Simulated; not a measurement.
# TaGe3, PBE: a self-consistent calculation at fixed positions

Program: an electronic-structure code (development build), plane waves with its own PAW datasets. The cell is a known structure type with other elements put in, then strained and with its atoms displaced. It was generated, and needn't be a real material.

## Input

Lengths are in Å, energies in eV and positions fractional. Keys for the starting density, mixing and convergence are left out.

```yaml
crystal:
  lattice:
    - [4.247836, -0.072163, 0.014358]
    - [-0.072163, 4.295544, -0.031736]
    - [0.014358, -0.031736, 4.164355]
  atoms:
    - { symbol: Ta, position: [0.968863, 0.988532, 0.957402] }
    - { symbol: Ge, position: [0.979714, 0.487721, 0.531952] }
    - { symbol: Ge, position: [0.503967, 0.98228, 0.489722] }
    - { symbol: Ge, position: [0.480257, 0.469884, 0.984169] }
kpoints:
  mp_grid: { grid: [4, 4, 4], shift: [0.0, 0.5, 0.0] }
magnetization:
  spin_polarized: false
scf:
  occupations: { method: fermi_dirac }
  lower_state_search: "off"
hamiltonian:
  pseudopotentials: { kind: paw }
  xc: pbe
basis:
  ecutwfc: 420
```

## Result

- Free energy: -22815.5248 eV per cell, -5703.8812 eV per atom (its zero depends on the PAW datasets)
- Energy extrapolated to zero smearing: -22815.4753 eV per cell
- Valence electrons: 55
- k-points at the start of the run: 32
- Spin: not polarised

Electrons near each atom are the smooth valence density's integral over a sphere (radii in Å: Ta 1.40, Ge 1.40). The spheres may overlap, only waves up to 11 Å⁻¹ are summed, and the values aren't ionic charges.

| Atom | Electrons |
|---|---|
| Ta 1 | 10.94 |
| Ge 2 | 12.90 |
| Ge 3 | 12.87 |
| Ge 4 | 12.84 |

Long-wave Fourier components of the smooth valence density, as its integral over the cell times exp(-iG·r), in electrons:

| h k l | d, Å | Re | Im |
|---|---|---|---|
| 0 1 0 | 4.293 | -2.22 | -1.11 |
| 1 0 0 | 4.246 | -2.54 | 2.09 |
| 0 0 1 | 4.164 | -2.55 | 5.04 |
| 1 -1 0 | 3.071 | -3.13 | 1.06 |
| 0 1 -1 | 3.011 | -3.66 | 0.00 |
| 1 0 1 | 2.983 | -3.66 | 1.94 |
| 1 1 0 | 2.969 | -3.74 | 1.88 |
| 0 1 1 | 2.967 | -3.16 | -3.43 |
| 1 0 -1 | 2.963 | -2.76 | -4.70 |
| 1 -1 1 | 2.490 | 30.2 | 0.36 |
| 1 -1 -1 | 2.454 | 29.8 | -1.69 |
| 1 1 -1 | 2.424 | 29.2 | 5.27 |
| 1 1 1 | 2.411 | 28.4 | 7.12 |
| 0 2 0 | 2.147 | 26.1 | 6.27 |

This state isn't known to be the ground state.
